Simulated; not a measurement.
# KSe3CoS, r2SCAN: a self-consistent calculation at fixed positions

Program: an electronic-structure code (development build), plane waves with its own PAW datasets. The cell is a crystal's, with a point defect. It was generated, and needn't be a real material.

## Input

Lengths are in Å, energies in eV and positions fractional. Keys for the starting density, mixing and convergence are left out.

```yaml
crystal:
  lattice:
    - [5.001497, -0.024123, -0.051108]
    - [-0.024123, 5.024676, -0.017052]
    - [-0.051108, -0.017052, 5.06043]
  atoms:
    - { symbol: K, position: [0.018268, 0.983166, 0.994255], spin: 0.0 }
    - { symbol: Se, position: [0.991844, 0.497877, 0.493722], spin: 0.0 }
    - { symbol: Se, position: [0.492444, 0.986925, 0.495501], spin: 0.0 }
    - { symbol: Se, position: [0.487578, 0.509143, 0.006446], spin: 0.0 }
    - { symbol: Co, position: [0.479388, 0.485042, 0.531995], spin: 3.0 }
    - { symbol: S, position: [0.471881, 0.792156, 0.811939], spin: 0.0 }
kpoints:
  mp_grid: { grid: [4, 4, 4], shift: [0.0, 0.0, 0.5] }
magnetization:
  spin_polarized: true
scf:
  occupations: { method: fermi_dirac }
hamiltonian:
  pseudopotentials: { kind: paw }
  xc: r2scan
basis:
  ecutwfc: 500
```

## Result

- Free energy: -24009.0182 eV per cell, -4001.5030 eV per atom (its zero depends on the PAW datasets)
- Energy extrapolated to zero smearing: -24008.9467 eV per cell
- Valence electrons: 80
- k-points at the start of the run: 32
- Spin: collinear
- Total spin moment of the cell: about 1.9 μB

Electrons near each atom are the smooth valence density's integral over a sphere (radii in Å: K 1.40, Se 1.40, Co 1.39, S 1.32). The spheres may overlap, only waves up to 11 Å⁻¹ are summed, and the values aren't ionic charges. The spin moments are the program's own, from other spheres that don't overlap.

| Atom | Electrons | Spin moment, μB |
|---|---|---|
| K 1 | 7.90 | 0.00 |
| Se 2 | 15.04 | 0.01 |
| Se 3 | 15.58 | 0.03 |
| Se 4 | 15.90 | 0.02 |
| Co 5 | 16.90 | 1.53 |
| S 6 | 7.20 | 0.03 |

Long-wave Fourier components of the smooth valence density, as its integral over the cell times exp(-iG·r), in electrons:

| h k l | d, Å | Re | Im |
|---|---|---|---|
| 0 0 1 | 5.060 | -19.9 | 5.88 |
| 0 1 0 | 5.024 | -20.7 | 5.31 |
| 1 0 0 | 5.000 | -25.7 | -4.52 |
| 1 0 -1 | 3.593 | 4.61 | 5.08 |
| 0 1 -1 | 3.578 | 10.1 | 4.03 |
| 1 -1 0 | 3.562 | 5.46 | 3.79 |
| 0 1 1 | 3.553 | 4.91 | 1.86 |
| 1 1 0 | 3.527 | 6.66 | -2.42 |
| 1 0 1 | 3.521 | 6.43 | -5.32 |
| 1 -1 -1 | 2.926 | 26.1 | -1.19 |
| 1 1 -1 | 2.920 | 23.2 | -4.16 |
| 1 -1 1 | 2.899 | 22.0 | 2.79 |
| 1 1 1 | 2.868 | 26.1 | 1.32 |
| 0 0 2 | 2.530 | 42.2 | -2.35 |

This state isn't known to be the ground state.
